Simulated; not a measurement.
# Eu4Pd2Si6, r2SCAN: a self-consistent calculation at fixed positions

Program: an electronic-structure code (development build), plane waves with its own PAW datasets. The cell matches entry 7222803 of the Crystallography Open Database, at 0.999 times its volume per atom.

## Input

Lengths are in Å, energies in eV and positions fractional. Keys for the starting density, mixing and convergence are left out.

```yaml
crystal:
  lattice:
    - [4.158423, 7.202597, 0.0]
    - [-4.158423, 7.202597, 0.0]
    - [0.0, 0.0, 4.357776]
  atoms:
    - { symbol: Eu, position: [0.5, 0.5, 0.0] }
    - { symbol: Eu, position: [0.5, 0.0, 0.0] }
    - { symbol: Eu, position: [0.0, 0.5, 0.0] }
    - { symbol: Pd, position: [0.3333, 0.3334, 0.5] }
    - { symbol: Pd, position: [0.6666, 0.6667, 0.5] }
    - { symbol: Si, position: [0.16376, 0.16376, 0.5] }
    - { symbol: Si, position: [0.83624, 0.32752, 0.5] }
    - { symbol: Si, position: [0.67248, 0.16376, 0.5] }
    - { symbol: Si, position: [0.83624, 0.83624, 0.5] }
    - { symbol: Si, position: [0.16376, 0.67248, 0.5] }
    - { symbol: Si, position: [0.32752, 0.83624, 0.5] }
    - { symbol: Eu, position: [0.0, 0.0, 0.0] }
kpoints:
  mp_grid: { grid: [3, 3, 4], shift: [0.0, 0.0, 0.0] }
magnetization:
  spin_polarized: false
scf:
  occupations: { method: gaussian, width: 0.0701 }
  lower_state_search: standard
hamiltonian:
  pseudopotentials: { kind: paw }
  xc: r2scan
basis:
  ecutwfc: 500
```

## Result

- Free energy: -52907.4309 eV per cell, -4408.9526 eV per atom (its zero depends on the PAW datasets)
- Energy extrapolated to zero smearing: -52907.3964 eV per cell
- Valence electrons: 128
- k-points at the start of the run: 12
- Spin: not polarised

Electrons near each atom are the smooth valence density's integral over a sphere (radii in Å: Eu 1.40, Pd 1.40, Si 1.40). The spheres may overlap, only waves up to 11 Å⁻¹ are summed, and the values aren't ionic charges.

| Atom | Electrons |
|---|---|
| Eu 1 | 14.64 |
| Eu 2 | 14.64 |
| Eu 3 | 14.64 |
| Pd 4 | 17.49 |
| Pd 5 | 17.49 |
| Si 6 | 3.52 |
| Si 7 | 3.52 |
| Si 8 | 3.52 |
| Si 9 | 3.52 |
| Si 10 | 3.52 |
| Si 11 | 3.52 |
| Eu 12 | 14.69 |

Long-wave Fourier components of the smooth valence density, as its integral over the cell times exp(-iG·r), in electrons:

| h k l | d, Å | Re | Im |
|---|---|---|---|
| 0 1 0 | 7.203 | -12.9 | 0.01 |
| 1 0 0 | 7.203 | -12.9 | -0.01 |
| 1 1 0 | 7.203 | -12.9 | 0.00 |
| 0 0 1 | 4.358 | 7.38 | 0.00 |
| 1 -1 0 | 4.158 | 24.3 | 0.02 |
| 1 2 0 | 4.158 | 24.3 | -0.01 |
| 2 1 0 | 4.158 | 24.3 | 0.01 |
| 0 1 1 | 3.728 | 11.6 | 0.00 |
| 0 1 -1 | 3.728 | 11.6 | 0.00 |
| 1 0 1 | 3.728 | 11.6 | 0.00 |
| 1 0 -1 | 3.728 | 11.6 | 0.00 |
| 1 1 1 | 3.728 | 11.6 | 0.00 |
| 1 1 -1 | 3.728 | 11.6 | 0.00 |
| 0 2 0 | 3.601 | 26.0 | 0.01 |

This state isn't known to be the ground state.
